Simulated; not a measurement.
# Tb2P2N8, PBE: a self-consistent calculation at fixed positions

Program: an electronic-structure code (development build), plane waves with its own PAW datasets. The cell is a slab in vacuum. It was generated, and needn't be a real material.

## Input

Lengths are in Å, energies in eV and positions fractional. Keys for the starting density, mixing and convergence are left out.

```yaml
crystal:
  lattice:
    - [5.938787, 0.0, 0.0]
    - [-1.574572, -5.613062, 0.0]
    - [0.0, 0.0, 12.019247]
  atoms:
    - { symbol: Tb, position: [0.412119, 0.598439, 0.339031] }
    - { symbol: Tb, position: [0.203707, 0.798712, 0.051299] }
    - { symbol: P, position: [0.016661, 0.008675, 0.245469] }
    - { symbol: P, position: [0.601044, 0.391459, 0.144377] }
    - { symbol: "N", position: [0.959861, 0.044757, 0.113401] }
    - { symbol: "N", position: [0.844484, 0.514794, 0.081371] }
    - { symbol: "N", position: [0.17273, 0.835896, 0.251423] }
    - { symbol: "N", position: [0.490044, 0.152237, 0.084057] }
    - { symbol: "N", position: [0.649143, 0.357388, 0.279716] }
    - { symbol: "N", position: [0.121713, 0.25201, 0.30661] }
    - { symbol: "N", position: [0.439567, 0.573364, 0.144433] }
    - { symbol: "N", position: [0.766472, 0.888783, 0.305466] }
kpoints:
  mp_grid: { grid: [3, 3, 1], shift: [0.0, 0.0, 0.0] }
magnetization:
  spin_polarized: false
scf:
  occupations: { method: fermi_dirac }
  lower_state_search: "off"
hamiltonian:
  pseudopotentials: { kind: paw }
  xc: pbe
basis:
  ecutwfc: 420
```

## Result

- Free energy: -24454.0419 eV per cell, -2037.8368 eV per atom (its zero depends on the PAW datasets)
- Energy extrapolated to zero smearing: -24453.2993 eV per cell
- Valence electrons: 88
- k-points at the start of the run: 5
- Spin: not polarised

Electrons near each atom are the smooth valence density's integral over a sphere (radii in Å: Tb 1.40, P 1.39, N 1.02). The spheres may overlap, only waves up to 11 Å⁻¹ are summed, and the values aren't ionic charges.

| Atom | Electrons |
|---|---|
| Tb 1 | 16.90 |
| Tb 2 | 16.86 |
| P 3 | 8.32 |
| P 4 | 8.09 |
| N 5 | 4.72 |
| N 6 | 4.80 |
| N 7 | 4.99 |
| N 8 | 4.91 |
| N 9 | 4.71 |
| N 10 | 4.89 |
| N 11 | 4.92 |
| N 12 | 4.77 |

Long-wave Fourier components of the smooth valence density, as its integral over the cell times exp(-iG·r), in electrons:

| h k l | d, Å | Re | Im |
|---|---|---|---|
| 0 0 1 | 12.019 | 21.6 | -60.7 |
| 0 0 2 | 6.010 | -10.5 | -8.29 |
| 1 0 0 | 5.718 | -6.86 | -17.7 |
| 0 1 0 | 5.613 | -5.96 | 17.8 |
| 1 0 1 | 5.163 | -0.88 | 0.30 |
| 1 0 -1 | 5.163 | 16.3 | -13.8 |
| 0 1 1 | 5.086 | 16.5 | 13.0 |
| 0 1 -1 | 5.086 | -0.63 | 0.18 |
| 1 -1 0 | 4.688 | 2.29 | -1.59 |
| 1 -1 1 | 4.368 | -10.1 | -29.6 |
| 1 -1 -1 | 4.368 | -19.5 | -11.4 |
| 1 0 2 | 4.143 | 5.05 | -14.1 |
| 1 0 -2 | 4.143 | 4.87 | 2.91 |
| 0 1 2 | 4.102 | 4.37 | -2.98 |

This state isn't known to be the ground state.
